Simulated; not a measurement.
# CsGe4O9, a composed functional: a self-consistent calculation at fixed positions

Program: an electronic-structure code (development build), plane waves with its own PAW datasets. The cell is a known structure type with other elements put in, at an estimated volume. It was generated, and needn't be a real material.

## Input

Lengths are in Å, energies in eV and positions fractional. Keys for the starting density, mixing and convergence are left out.

```yaml
crystal:
  lattice:
    - [3.77754, 5.90086, 0.0]
    - [3.77754, -5.90086, 0.0]
    - [5.54088, 0.0, -4.332129]
  atoms:
    - { symbol: Cs, position: [0.0, 0.0, 0.0] }
    - { symbol: Ge, position: [0.3079, 0.6921, 0.0] }
    - { symbol: O, position: [0.865, 0.721, 0.512] }
    - { symbol: O, position: [0.279, 0.135, 0.488] }
    - { symbol: Ge, position: [0.6109, 0.1937, 0.3129] }
    - { symbol: Ge, position: [0.8063, 0.3891, 0.6871] }
    - { symbol: O, position: [0.755, 0.245, 0.0] }
    - { symbol: Ge, position: [0.9873, 0.0127, 0.5] }
    - { symbol: O, position: [0.144, 0.298, 0.157] }
    - { symbol: O, position: [0.702, 0.856, 0.843] }
    - { symbol: O, position: [0.446, 0.084, 0.846] }
    - { symbol: O, position: [0.916, 0.554, 0.154] }
    - { symbol: O, position: [0.488, 0.854, 0.644] }
    - { symbol: O, position: [0.146, 0.512, 0.356] }
kpoints:
  mp_grid: { grid: [4, 4, 4], shift: [0.0, 0.0, 0.5] }
magnetization:
  spin_polarized: false
scf:
  occupations: { method: fermi_dirac, width: 0.1364 }
  lower_state_search: "off"
hamiltonian:
  pseudopotentials: { kind: paw }
  xc: { exchange: rpw86, correlation: pbe }
basis:
  ecutwfc: 420
```

## Result

- Free energy: -28185.2544 eV per cell, -2013.2325 eV per atom (its zero depends on the PAW datasets)
- Energy extrapolated to zero smearing: -28185.0710 eV per cell
- Valence electrons: 119
- k-points at the start of the run: 20
- Spin: not polarised

Electrons near each atom are the smooth valence density's integral over a sphere (radii in Å: Cs 1.40, Ge 1.40, O 0.95). The spheres may overlap, only waves up to 11 Å⁻¹ are summed, and the values aren't ionic charges.

| Atom | Electrons |
|---|---|
| Cs 1 | 6.78 |
| Ge 2 | 14.96 |
| O 3 | 5.75 |
| O 4 | 5.75 |
| Ge 5 | 14.09 |
| Ge 6 | 14.09 |
| O 7 | 5.80 |
| Ge 8 | 15.17 |
| O 9 | 5.80 |
| O 10 | 5.80 |
| O 11 | 5.71 |
| O 12 | 5.71 |
| O 13 | 5.79 |
| O 14 | 5.79 |

Long-wave Fourier components of the smooth valence density, as its integral over the cell times exp(-iG·r), in electrons:

| h k l | d, Å | Re | Im |
|---|---|---|---|
| 0 1 1 | 5.925 | -19.9 | 15.7 |
| 1 0 1 | 5.925 | -19.9 | -15.7 |
| 1 -1 0 | 5.901 | -18.6 | -1.43 |
| 0 0 1 | 4.332 | -3.27 | 0.00 |
| 0 1 0 | 4.329 | 9.51 | -9.26 |
| 1 0 0 | 4.329 | 9.51 | 9.26 |
| 1 1 1 | 3.499 | 26.6 | 0.00 |
| 1 -1 1 | 3.492 | -14.3 | 12.7 |
| 1 -1 -1 | 3.492 | -14.3 | 12.7 |
| 1 1 2 | 3.425 | -1.57 | 0.00 |
| 1 -2 -1 | 3.412 | 0.52 | -6.16 |
| 2 -1 1 | 3.412 | 0.52 | -6.16 |
| 0 1 2 | 3.013 | 16.8 | 27.0 |
| 1 0 2 | 3.013 | 16.8 | -27.0 |

This state isn't known to be the ground state.
